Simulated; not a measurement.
# SeIr3, PBE +U with spin-orbit coupling: a self-consistent calculation at fixed positions

Program: an electronic-structure code (development build), plane waves with its own PAW datasets. The cell is a crystal's, with a point defect. It was generated, and needn't be a real material.

## Input

Lengths are in Å, energies in eV and positions fractional. Keys for the starting density, mixing and convergence are left out.

```yaml
crystal:
  lattice:
    - [4.057068, 0.017382, -0.028047]
    - [0.017382, 4.146837, -0.044554]
    - [-0.028047, -0.044554, 4.068372]
  atoms:
    - { symbol: Se, position: [0.985377, 0.509002, 0.505238] }
    - { symbol: Ir, position: [0.503512, 0.005121, 0.508662], spin: 1, spin_axis: [-0.00689, -0.01095, 0.99992] }
    - { symbol: Ir, position: [0.548212, 0.513244, 0.004209], spin: 1, spin_axis: [-0.00689, -0.01095, 0.99992] }
    - { symbol: Ir, position: [0.046021, 0.002944, 0.020673], spin: 1, spin_axis: [-0.00689, -0.01095, 0.99992] }
kpoints:
  mp_grid: { grid: [5, 4, 5], shift: [0.0, 0.5, 0.0] }
magnetization:
  noncollinear: true
  spin_orbit: true
scf:
  occupations: { method: fermi_dirac }
hamiltonian:
  pseudopotentials: { kind: paw_fr }
  xc: pbe
  hubbard:
    sites: [{ species: Ir, l: d, u_eff: 3.47 }]
    projectors: all-electron-ortho-atomic
basis:
  ecutwfc: 420
```

## Result

- Free energy: -41360.0564 eV per cell, -10340.0141 eV per atom (its zero depends on the PAW datasets)
- Energy extrapolated to zero smearing: -41360.0033 eV per cell
- Valence electrons: 67
- k-points at the start of the run: 100
- Spin: spinor wavefunctions, with every site's spin moment under 0.01 μB

Electrons near each atom are the smooth valence density's integral over a sphere (radii in Å: Se 1.40, Ir 1.40). The spheres may overlap, only waves up to 11 Å⁻¹ are summed, and the values aren't ionic charges.

| Atom | Electrons |
|---|---|
| Se 1 | 14.82 |
| Ir 2 | 15.79 |
| Ir 3 | 15.82 |
| Ir 4 | 15.80 |

Eigenvalues of the Hubbard occupation matrices (spin and orbital together):

- Ir 2 5d: 0.68 0.68 0.72 0.72 0.78 0.78 0.91 0.91 0.92 0.92
- Ir 3 5d: 0.69 0.69 0.73 0.73 0.78 0.78 0.91 0.91 0.92 0.92
- Ir 4 5d: 0.68 0.68 0.71 0.71 0.78 0.78 0.91 0.91 0.93 0.93

Long-wave Fourier components of the smooth valence density, as its integral over the cell times exp(-iG·r), in electrons:

| h k l | d, Å | Re | Im |
|---|---|---|---|
| 0 1 0 | 4.146 | 0.08 | 1.13 |
| 0 0 1 | 4.067 | -0.09 | -0.86 |
| 1 0 0 | 4.057 | 0.02 | 1.58 |
| 0 1 -1 | 2.935 | 0.80 | 1.18 |
| 1 1 0 | 2.912 | -2.03 | -6.43 |
| 1 0 -1 | 2.892 | -0.58 | 0.11 |
| 1 -1 0 | 2.888 | -1.38 | -6.31 |
| 0 1 1 | 2.873 | 0.87 | -0.48 |
| 1 0 1 | 2.853 | -1.27 | -2.11 |
| 1 1 -1 | 2.396 | 31.3 | -3.41 |
| 1 -1 1 | 2.361 | 30.5 | -4.03 |
| 1 -1 -1 | 2.349 | 30.8 | -0.38 |
| 1 1 1 | 2.340 | 29.6 | -6.86 |
| 0 2 0 | 2.073 | 26.2 | -2.54 |

This state isn't known to be the ground state.
